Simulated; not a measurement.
# V4O10, r2SCAN: a self-consistent calculation at fixed positions

Program: an electronic-structure code (development build), plane waves with its own PAW datasets. The cell is strained, with displaced atoms. It was generated, and needn't be a real material.

## Input

Lengths are in Å, energies in eV and positions fractional. Keys for the starting density, mixing and convergence are left out.

```yaml
crystal:
  lattice:
    - [11.39403972, 0.1151789, 0.04395523]
    - [0.0437439, 4.38212358, 0.05449783]
    - [0.01359243, 0.04437324, 3.69009089]
  atoms:
    - { symbol: V, position: [0.14968169, 0.10146294, 0.00024279] }
    - { symbol: V, position: [0.35196029, 0.90234951, 0.4984553] }
    - { symbol: V, position: [0.85399555, 0.09945636, 0.00213407] }
    - { symbol: V, position: [0.64862513, 0.89877758, 0.50341296] }
    - { symbol: O, position: [0.14876053, 0.45073228, 0.91961363] }
    - { symbol: O, position: [0.3524417, 0.55271714, 0.41115319] }
    - { symbol: O, position: [0.85090867, 0.44931257, 0.91653799] }
    - { symbol: O, position: [0.64980306, 0.5500774, 0.41463338] }
    - { symbol: O, position: [0.20235911, 0.0305852, 0.46575487] }
    - { symbol: O, position: [0.29889273, 0.97005519, 0.95876199] }
    - { symbol: O, position: [0.79979001, 0.02364353, 0.45688928] }
    - { symbol: O, position: [0.69912655, 0.97390012, 0.95026672] }
    - { symbol: O, position: [0.00124922, 0.07574509, 0.89179323] }
    - { symbol: O, position: [0.50006341, 0.92311146, 0.38963295] }
kpoints:
  mp_grid: { grid: [2, 4, 5], shift: [0.0, 0.5, 0.5] }
magnetization:
  spin_polarized: false
scf:
  occupations: { method: fermi_dirac }
  lower_state_search: "off"
hamiltonian:
  pseudopotentials: { kind: paw }
  xc: r2scan
basis:
  ecutwfc: 500
```

## Result

- Free energy: -17358.4494 eV per cell, -1239.8892 eV per atom (its zero depends on the PAW datasets)
- Energy extrapolated to zero smearing: -17358.4493 eV per cell
- Valence electrons: 112
- k-points at the start of the run: 20
- Spin: not polarised

Electrons near each atom are the smooth valence density's integral over a sphere (radii in Å: V 1.40, O 0.95). The spheres may overlap, only waves up to 11 Å⁻¹ are summed, and the values aren't ionic charges.

| Atom | Electrons |
|---|---|
| V 1 | 14.79 |
| V 2 | 14.75 |
| V 3 | 14.68 |
| V 4 | 14.69 |
| O 5 | 5.77 |
| O 6 | 5.74 |
| O 7 | 5.76 |
| O 8 | 5.74 |
| O 9 | 5.85 |
| O 10 | 5.86 |
| O 11 | 5.83 |
| O 12 | 5.82 |
| O 13 | 5.85 |
| O 14 | 5.84 |

Long-wave Fourier components of the smooth valence density, as its integral over the cell times exp(-iG·r), in electrons:

| h k l | d, Å | Re | Im |
|---|---|---|---|
| 1 0 0 | 11.392 | -0.05 | -0.17 |
| 2 0 0 | 5.696 | -26.2 | 0.12 |
| 0 1 0 | 4.380 | 42.3 | 0.07 |
| 1 1 0 | 4.116 | -0.39 | -23.6 |
| 1 -1 0 | 4.062 | 0.28 | 23.1 |
| 3 0 0 | 3.797 | 0.19 | 0.49 |
| 0 0 1 | 3.689 | 0.09 | 0.06 |
| 1 0 1 | 3.517 | 33.0 | 10.2 |
| 2 1 0 | 3.506 | -9.97 | 0.19 |
| 1 0 -1 | 3.502 | 33.3 | -10.7 |
| 2 -1 0 | 3.439 | -9.64 | 0.28 |
| 2 0 1 | 3.107 | 1.00 | -0.38 |
| 2 0 -1 | 3.086 | -0.52 | 0.15 |
| 3 1 0 | 2.898 | 0.62 | 22.0 |

This state isn't known to be the ground state.
